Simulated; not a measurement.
# As2Na6, a composed functional: a self-consistent calculation at fixed positions

Program: an electronic-structure code (development build), plane waves with its own PAW datasets. The cell is a slab in vacuum. It was generated, and needn't be a real material.

## Input

Lengths are in Å, energies in eV and positions fractional. Keys for the starting density, mixing and convergence are left out.

```yaml
crystal:
  lattice:
    - [4.668175, 0.0, 0.0]
    - [-2.488293, -4.086786, 0.0]
    - [0.0, 0.0, 24.22464713]
  atoms:
    - { symbol: As, position: [0.68431, 0.321238, 0.4644511] }
    - { symbol: As, position: [0.337944, 0.63589, 0.64476281] }
    - { symbol: Na, position: [0.003394, 0.953803, 0.47118896] }
    - { symbol: Na, position: [0.959653, 0.96359, 0.6491177] }
    - { symbol: Na, position: [0.657518, 0.304067, 0.58530911] }
    - { symbol: Na, position: [0.342115, 0.642716, 0.41335557] }
    - { symbol: Na, position: [0.682823, 0.33068, 0.3508823] }
    - { symbol: Na, position: [0.328895, 0.678924, 0.52876043] }
kpoints:
  mp_grid: { grid: [5, 5, 1], shift: [0.5, 0.5, 0.0] }
magnetization:
  spin_polarized: false
scf:
  occupations: { method: fermi_dirac, width: 0.058 }
  lower_state_search: "off"
hamiltonian:
  pseudopotentials: { kind: paw }
  xc: { exchange: pbe, correlation: lyp }
efield:
  axis: 3
  dipole_correction: true
basis:
  ecutwfc: 420
```

## Result

- Free energy: -18637.5904 eV per cell, -2329.6988 eV per atom (its zero depends on the PAW datasets)
- Energy extrapolated to zero smearing: -18637.5618 eV per cell
- Valence electrons: 84
- k-points at the start of the run: 13
- Spin: not polarised

Electrons near each atom are the smooth valence density's integral over a sphere (radii in Å: As 1.40, Na 1.40). The spheres may overlap, only waves up to 11 Å⁻¹ are summed, and the values aren't ionic charges.

| Atom | Electrons |
|---|---|
| As 1 | 14.18 |
| As 2 | 13.96 |
| Na 3 | 8.51 |
| Na 4 | 8.45 |
| Na 5 | 8.36 |
| Na 6 | 8.37 |
| Na 7 | 8.30 |
| Na 8 | 8.41 |

Long-wave Fourier components of the smooth valence density, as the integral over the cell of the density times exp(-iG·r), in electrons:

| h k l | d, Å | Re | Im |
|---|---|---|---|
| 0 0 1 | 24.225 | -67.2 | 8.44 |
| 0 0 2 | 12.112 | 29.0 | -7.81 |
| 0 0 3 | 8.075 | 4.14 | -3.18 |
| 0 0 4 | 6.056 | -13.6 | 17.0 |
| 0 0 5 | 4.845 | 1.49 | -24.0 |
| 1 -1 0 | 4.119 | -12.7 | 1.47 |
| 0 1 0 | 4.087 | -12.8 | 0.96 |
| 1 -1 1 | 4.061 | 0.51 | 5.92 |
| 1 -1 -1 | 4.061 | 22.1 | -4.59 |
| 0 0 6 | 4.037 | 14.4 | 20.3 |
| 0 1 1 | 4.030 | -0.26 | 3.15 |
| 0 1 -1 | 4.030 | 20.4 | -2.53 |
| 1 0 0 | 3.987 | -11.2 | 2.72 |
| 1 0 1 | 3.934 | 18.3 | -0.72 |

This state isn't known to be the ground state.
